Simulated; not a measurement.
# Na2Ga2F8, r2SCAN: a self-consistent calculation at fixed positions

Program: an electronic-structure code (development build), plane waves with its own PAW datasets. The cell is a known structure type with other elements put in, at an estimated volume. It was generated, and needn't be a real material.

## Input

Lengths are in Å, energies in eV and positions fractional. Keys for the starting density, mixing and convergence are left out.

```yaml
crystal:
  lattice:
    - [3.548957, 3.250529, 0.0]
    - [3.548957, -3.250529, 0.0]
    - [0.0, 0.0, -7.050988]
  atoms:
    - { symbol: Na, position: [0.6552, 0.3448, 0.75] }
    - { symbol: Na, position: [0.3448, 0.6552, 0.25] }
    - { symbol: Ga, position: [0.1608, 0.8392, 0.75] }
    - { symbol: Ga, position: [0.8392, 0.1608, 0.25] }
    - { symbol: F, position: [0.292, 0.708, 0.9154] }
    - { symbol: F, position: [0.708, 0.292, 0.4154] }
    - { symbol: F, position: [0.708, 0.292, 0.0846] }
    - { symbol: F, position: [0.292, 0.708, 0.5846] }
    - { symbol: F, position: [0.1956, 0.1332, 0.75] }
    - { symbol: F, position: [0.8044, 0.8668, 0.25] }
    - { symbol: F, position: [0.1332, 0.1956, 0.25] }
    - { symbol: F, position: [0.8668, 0.8044, 0.75] }
kpoints:
  mp_grid: { grid: [4, 4, 3], shift: [0.5, 0.5, 0.0] }
magnetization:
  spin_polarized: false
scf:
  occupations: { method: fermi_dirac }
  lower_state_search: "off"
hamiltonian:
  pseudopotentials: { kind: paw }
  xc: r2scan
basis:
  ecutwfc: 500
```

## Result

- Free energy: -17024.6657 eV per cell, -1418.7221 eV per atom (its zero depends on the PAW datasets)
- Energy extrapolated to zero smearing: -17024.6657 eV per cell
- Valence electrons: 100
- k-points at the start of the run: 12
- Spin: not polarised

Electrons near each atom are the smooth valence density's integral over a sphere (radii in Å: Na 1.40, Ga 1.40, F 0.96). The spheres may overlap, only waves up to 11 Å⁻¹ are summed, and the values aren't ionic charges.

| Atom | Electrons |
|---|---|
| Na 1 | 8.19 |
| Na 2 | 8.19 |
| Ga 3 | 21.40 |
| Ga 4 | 21.40 |
| F 5 | 7.12 |
| F 6 | 7.12 |
| F 7 | 7.12 |
| F 8 | 7.12 |
| F 9 | 7.11 |
| F 10 | 7.11 |
| F 11 | 7.11 |
| F 12 | 7.11 |

Long-wave Fourier components of the smooth valence density, as its integral over the cell times exp(-iG·r), in electrons:

| h k l | d, Å | Re | Im |
|---|---|---|---|
| 0 1 0 | 4.794 | 8.99 | 0.00 |
| 1 0 0 | 4.794 | 8.99 | 0.00 |
| 0 1 1 | 3.965 | -19.6 | 0.00 |
| 0 1 -1 | 3.965 | 19.6 | 0.00 |
| 1 0 1 | 3.965 | 19.6 | 0.00 |
| 1 0 -1 | 3.965 | -19.6 | 0.00 |
| 1 1 0 | 3.549 | 45.9 | 0.00 |
| 0 0 2 | 3.526 | -45.5 | 0.00 |
| 1 -1 0 | 3.251 | -11.7 | 0.00 |
| 1 -1 1 | 2.952 | 31.1 | 0.00 |
| 1 -1 -1 | 2.952 | -31.1 | 0.00 |
| 0 1 2 | 2.840 | -15.6 | 0.00 |
| 0 1 -2 | 2.840 | -15.6 | 0.00 |
| 1 0 2 | 2.840 | -15.6 | 0.00 |

This state isn't known to be the ground state.
